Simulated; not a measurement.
# MnSb2O6, r2SCAN: a self-consistent calculation at fixed positions

Program: an electronic-structure code (development build), plane waves with its own PAW datasets. The cell is disordered. It was generated, and needn't be a real material.

## Input

Lengths are in Å, energies in eV and positions fractional. Keys for the starting density, mixing and convergence are left out.

```yaml
crystal:
  lattice:
    - [4.784663, 0.800303, -0.109911]
    - [0.651507, 4.519494, 0.133368]
    - [0.221372, -0.637224, 5.768059]
  atoms:
    - { symbol: Mn, position: [0.789645, 0.387396, 0.102321] }
    - { symbol: Sb, position: [0.615188, 0.041448, 0.702922] }
    - { symbol: Sb, position: [0.171353, 0.851519, 0.321952] }
    - { symbol: O, position: [0.646944, 0.939997, 0.215874] }
    - { symbol: O, position: [0.891562, 0.549612, 0.498588] }
    - { symbol: O, position: [0.373428, 0.733408, 0.914845] }
    - { symbol: O, position: [0.502532, 0.565362, 0.599551] }
    - { symbol: O, position: [0.309594, 0.296283, 0.190791] }
    - { symbol: O, position: [0.048673, 0.254342, 0.724394] }
kpoints:
  mp_grid: { grid: [4, 4, 3], shift: [0.0, 0.5, 0.5] }
magnetization:
  spin_polarized: false
scf:
  occupations: { method: fermi_dirac, width: 0.1216 }
  lower_state_search: "off"
hamiltonian:
  pseudopotentials: { kind: paw }
  xc: r2scan
basis:
  ecutwfc: 500
```

## Result

- Free energy: -20293.0537 eV per cell, -2254.7837 eV per atom (its zero depends on the PAW datasets)
- Energy extrapolated to zero smearing: -20292.8689 eV per cell
- Valence electrons: 81
- k-points at the start of the run: 24
- Spin: not polarised

Electrons near each atom are the smooth valence density's integral over a sphere (radii in Å: Mn 1.40, Sb 1.40, O 0.95). The spheres may overlap, only waves up to 11 Å⁻¹ are summed, and the values aren't ionic charges.

| Atom | Electrons |
|---|---|
| Mn 1 | 13.75 |
| Sb 2 | 12.62 |
| Sb 3 | 12.69 |
| O 4 | 5.43 |
| O 5 | 5.38 |
| O 6 | 5.38 |
| O 7 | 5.43 |
| O 8 | 5.43 |
| O 9 | 5.36 |

Long-wave Fourier components of the smooth valence density, as the integral over the cell of the density times exp(-iG·r), in electrons:

| h k l | d, Å | Re | Im |
|---|---|---|---|
| 0 0 1 | 5.790 | -1.33 | -6.32 |
| 1 0 0 | 4.623 | -5.00 | 6.74 |
| 0 1 0 | 4.340 | 0.96 | -1.38 |
| 1 1 0 | 3.791 | 3.60 | -9.17 |
| 1 0 1 | 3.649 | -7.35 | -4.62 |
| 0 1 -1 | 3.608 | -7.89 | -11.0 |
| 1 0 -1 | 3.577 | 2.34 | 12.5 |
| 0 1 1 | 3.352 | -0.30 | -4.97 |
| 1 1 -1 | 3.247 | 5.86 | -0.59 |
| 1 1 1 | 3.101 | 0.91 | -11.9 |
| 0 0 2 | 2.895 | -12.8 | -13.8 |
| 1 -1 0 | 2.772 | -15.6 | -0.26 |
| 1 -1 1 | 2.562 | -20.0 | 2.57 |
| 0 1 -2 | 2.499 | -1.51 | -3.59 |

This state isn't known to be the ground state. Spin polarisation was switched off, and a magnetic state may lie much lower.
